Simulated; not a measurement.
# Pb2IrTeO6, a composed functional: a self-consistent calculation at fixed positions

Program: an electronic-structure code (development build), plane waves with its own PAW datasets. The cell is a known structure type with other elements put in, then strained and with its atoms displaced. It was generated, and needn't be a real material.

## Input

Lengths are in Å, energies in eV and positions fractional. Keys for the starting density, mixing and convergence are left out.

```yaml
crystal:
  lattice:
    - [-2.84086, 2.88264, 4.033098]
    - [2.833392, -2.864627, 4.015075]
    - [2.823129, 2.846895, -4.020357]
  atoms:
    - { symbol: Pb, position: [0.256139, 0.750235, 0.501041] }
    - { symbol: Pb, position: [0.774229, 0.263972, 0.508591] }
    - { symbol: Ir, position: [0.006268, 0.976099, 0.006818] }
    - { symbol: Te, position: [0.504927, 0.501273, 0.98375] }
    - { symbol: O, position: [0.26019, 0.242227, 0.493257] }
    - { symbol: O, position: [0.279688, 0.763685, 0.036197] }
    - { symbol: O, position: [0.727381, 0.740622, 0.470868] }
    - { symbol: O, position: [0.721196, 0.250365, 0.974302] }
    - { symbol: O, position: [0.259619, 0.263941, 0.990399] }
    - { symbol: O, position: [0.74777, 0.736618, 0.998232] }
kpoints:
  mp_grid: { grid: [2, 2, 3], shift: [0, 0, 0] }
magnetization:
  spin_polarized: false
scf:
  occupations: { method: fermi_dirac }
hamiltonian:
  pseudopotentials: { kind: paw }
  xc: { preset: r2scan0, exx: 0.177 }
basis:
  ecutwfc: 500
```

## Result

The hybrid ran on the mesh above. Its free energy and density were then corrected to a 4×4×5 mesh, by adding the change that an r2SCAN run showed between the two meshes.

- Free energy: -46180.1172 eV per cell, -4618.0117 eV per atom (its zero depends on the PAW datasets)
- Valence electrons: 97
- k-points at the start of the run: 8
- Spin: not polarised

Electrons near each atom are the smooth valence density's integral over a sphere (radii in Å: Pb 1.40, Ir 1.40, Te 1.40, O 0.95). The spheres may overlap, only waves up to 11 Å⁻¹ are summed, and the values aren't ionic charges.

| Atom | Electrons |
|---|---|
| Pb 1 | 11.71 |
| Pb 2 | 11.71 |
| Ir 3 | 16.26 |
| Te 4 | 15.25 |
| O 5 | 5.82 |
| O 6 | 5.81 |
| O 7 | 5.76 |
| O 8 | 5.78 |
| O 9 | 5.73 |
| O 10 | 5.88 |

Long-wave Fourier components of the smooth valence density, as its integral over the cell times exp(-iG·r), in electrons:

| h k l | d, Å | Re | Im |
|---|---|---|---|
| 1 0 0 | 4.677 | -1.16 | -0.30 |
| 0 1 -1 | 4.658 | -2.15 | 3.87 |
| 1 0 -1 | 4.632 | 0.40 | 1.63 |
| 0 1 0 | 4.624 | -0.39 | 2.05 |
| 1 -1 0 | 4.038 | 14.9 | -2.42 |
| 1 1 -1 | 4.024 | 15.1 | 2.63 |
| 0 0 1 | 4.013 | 14.8 | 0.07 |
| 1 -1 1 | 2.865 | 24.0 | -3.41 |
| 2 0 -1 | 2.857 | 23.3 | -3.82 |
| 1 1 0 | 2.844 | 23.1 | -2.21 |
| 0 2 -1 | 2.844 | 22.9 | 2.10 |
| 1 1 -2 | 2.839 | 23.0 | 0.78 |
| 1 -1 -1 | 2.828 | 23.1 | -2.79 |
| 2 -1 0 | 2.445 | 0.37 | -1.22 |

This state isn't known to be the ground state.
